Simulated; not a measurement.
# Pd2Hg2Cl12Cs4, r2SCAN: a self-consistent calculation at fixed positions

Program: an electronic-structure code (development build), plane waves with its own PAW datasets. The cell is strained, with displaced atoms. It was generated, and needn't be a real material.

## Input

Lengths are in Å, energies in eV and positions fractional. Keys for the starting density, mixing and convergence are left out.

```yaml
crystal:
  lattice:
    - [-3.645999, 3.619935, 5.582289]
    - [7.470716, 0.281326, -0.07013]
    - [4.208652, 11.416207, -5.578017]
  atoms:
    - { symbol: Pd, position: [0.002715, 0.010514, 0.998508] }
    - { symbol: Pd, position: [0.501587, 0.000425, 0.503106] }
    - { symbol: Hg, position: [0.263114, 0.506663, 0.244764] }
    - { symbol: Hg, position: [0.749813, 0.502606, 0.756528] }
    - { symbol: Cl, position: [0.43725, 0.304594, 0.860904] }
    - { symbol: Cl, position: [0.940728, 0.290859, 0.361322] }
    - { symbol: Cl, position: [0.071587, 0.717749, 0.645654] }
    - { symbol: Cl, position: [0.545755, 0.672303, 0.155972] }
    - { symbol: Cs, position: [0.116611, 0.247823, 0.629438] }
    - { symbol: Cs, position: [0.622917, 0.25776, 0.12737] }
    - { symbol: Cs, position: [0.374292, 0.754734, 0.873435] }
    - { symbol: Cs, position: [0.899092, 0.753712, 0.36366] }
    - { symbol: Cl, position: [0.117303, 0.226889, 0.110617] }
    - { symbol: Cl, position: [0.59378, 0.20352, 0.611362] }
    - { symbol: Cl, position: [0.102127, 0.767129, 0.110987] }
    - { symbol: Cl, position: [0.635922, 0.789839, 0.611792] }
    - { symbol: Cl, position: [0.382945, 0.767437, 0.397797] }
    - { symbol: Cl, position: [0.886254, 0.781903, 0.896772] }
    - { symbol: Cl, position: [0.373697, 0.216551, 0.387436] }
    - { symbol: Cl, position: [0.890363, 0.219483, 0.895688] }
kpoints:
  mp_grid: { grid: [3, 3, 2], shift: [0.5, 0.5, 0.5] }
magnetization:
  spin_polarized: false
scf:
  occupations: { method: fermi_dirac }
  lower_state_search: "off"
hamiltonian:
  pseudopotentials: { kind: paw }
  xc: r2scan
basis:
  ecutwfc: 500
```

## Result

- Free energy: -77400.2626 eV per cell, -3870.0131 eV per atom (its zero depends on the PAW datasets)
- Energy extrapolated to zero smearing: -77400.2619 eV per cell
- Valence electrons: 196
- k-points at the start of the run: 9
- Spin: not polarised

Electrons near each atom are the smooth valence density's integral over a sphere (radii in Å: Pd 1.40, Hg 1.40, Cl 1.28, Cs 1.40). The spheres may overlap, only waves up to 11 Å⁻¹ are summed, and the values aren't ionic charges.

| Atom | Electrons |
|---|---|
| Pd 1 | 17.40 |
| Pd 2 | 17.26 |
| Hg 3 | 18.79 |
| Hg 4 | 18.54 |
| Cl 5 | 6.24 |
| Cl 6 | 6.20 |
| Cl 7 | 6.19 |
| Cl 8 | 6.49 |
| Cs 9 | 6.67 |
| Cs 10 | 6.67 |
| Cs 11 | 6.67 |
| Cs 12 | 6.67 |
| Cl 13 | 6.21 |
| Cl 14 | 6.24 |
| Cl 15 | 6.26 |
| Cl 16 | 6.25 |
| Cl 17 | 6.20 |
| Cl 18 | 6.22 |
| Cl 19 | 6.25 |
| Cl 20 | 6.35 |

Long-wave Fourier components of the smooth valence density, as its integral over the cell times exp(-iG·r), in electrons:

| h k l | d, Å | Re | Im |
|---|---|---|---|
| 0 0 1 | 12.419 | 1.69 | -0.22 |
| 1 0 0 | 6.637 | -0.02 | -2.08 |
| 0 1 1 | 6.545 | -3.53 | 1.55 |
| 1 -1 0 | 6.253 | 2.44 | 0.35 |
| 1 -1 -1 | 6.241 | 2.39 | 0.96 |
| 1 0 1 | 6.219 | -2.19 | 1.20 |
| 0 0 2 | 6.209 | -0.50 | 0.02 |
| 0 1 0 | 6.134 | -1.49 | -0.17 |
| 1 0 -1 | 5.545 | 66.8 | -0.14 |
| 0 1 2 | 5.498 | 64.9 | -3.51 |
| 1 -1 1 | 5.100 | 63.2 | -1.57 |
| 1 -1 -2 | 5.080 | -3.61 | 0.99 |
| 1 0 2 | 4.881 | 0.48 | 1.34 |
| 0 1 -1 | 4.835 | -3.44 | -4.26 |

This state isn't known to be the ground state.
